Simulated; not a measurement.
# La3, a composed functional: a self-consistent calculation at fixed positions

Program: an electronic-structure code (development build), plane waves with its own PAW datasets. The system is an isolated atom, molecule or cluster in a periodic box.

## Input

Lengths are in Å, energies in eV and positions fractional. Keys for the starting density, mixing and convergence are left out.

```yaml
crystal:
  lattice:
    - [15.79794, 0.0, 0.0]
    - [0.0, 14.267873, 0.0]
    - [0.0, 0.0, 16.356267]
  atoms:
    - { symbol: La, position: [0.499495799, 0.501262507, 0.499990956] }
    - { symbol: La, position: [0.34687072, 0.38406866, 0.66496982] }
    - { symbol: La, position: [0.65312928, 0.61593134, 0.33503018] }
kpoints:
  mp_grid: { grid: [1, 1, 1], shift: [0.0, 0.0, 0.0] }
magnetization:
  spin_polarized: false
scf:
  occupations: { method: gaussian, width: 0.0432 }
  lower_state_search: "off"
hamiltonian:
  pseudopotentials: { kind: paw }
  xc: { exchange: { pbe: 0.52, b88: 0.48 }, correlation: pbe }
basis:
  ecutwfc: 420
```

## Result

- Free energy: -18774.8969 eV per cell, -6258.2990 eV per atom (its zero depends on the PAW datasets)
- Energy extrapolated to zero smearing: -18774.8715 eV per cell
- Valence electrons: 33
- k-points at the start of the run: 1
- Spin: not polarised

Electrons near each atom are the smooth valence density's integral over a sphere (radii in Å: La 1.40). The spheres may overlap, only waves up to 11 Å⁻¹ are summed, and the values aren't ionic charges.

| Atom | Electrons |
|---|---|
| La 1 | 8.16 |
| La 2 | 8.10 |
| La 3 | 8.10 |

Long-wave Fourier components of the smooth valence density, as its integral over the cell times exp(-iG·r), in electrons:

| h k l | d, Å | Re | Im |
|---|---|---|---|
| 0 0 1 | 16.356 | -21.3 | 0.00 |
| 1 0 0 | 15.798 | -22.5 | -0.03 |
| 0 1 0 | 14.268 | -25.9 | 0.08 |
| 1 0 1 | 11.363 | 30.0 | 0.03 |
| 1 0 -1 | 11.363 | 1.85 | 0.03 |
| 0 1 1 | 10.752 | 28.9 | -0.08 |
| 0 1 -1 | 10.752 | 6.24 | -0.08 |
| 1 1 0 | 10.589 | 7.67 | -0.05 |
| 1 -1 0 | 10.589 | 29.2 | 0.11 |
| 1 1 1 | 8.889 | -24.6 | 0.05 |
| 1 1 -1 | 8.889 | 7.79 | 0.04 |
| 1 -1 1 | 8.889 | -22.7 | -0.11 |
| 1 -1 -1 | 8.889 | -15.2 | -0.10 |
| 0 0 2 | 8.178 | 0.54 | 0.00 |

This state isn't known to be the ground state.
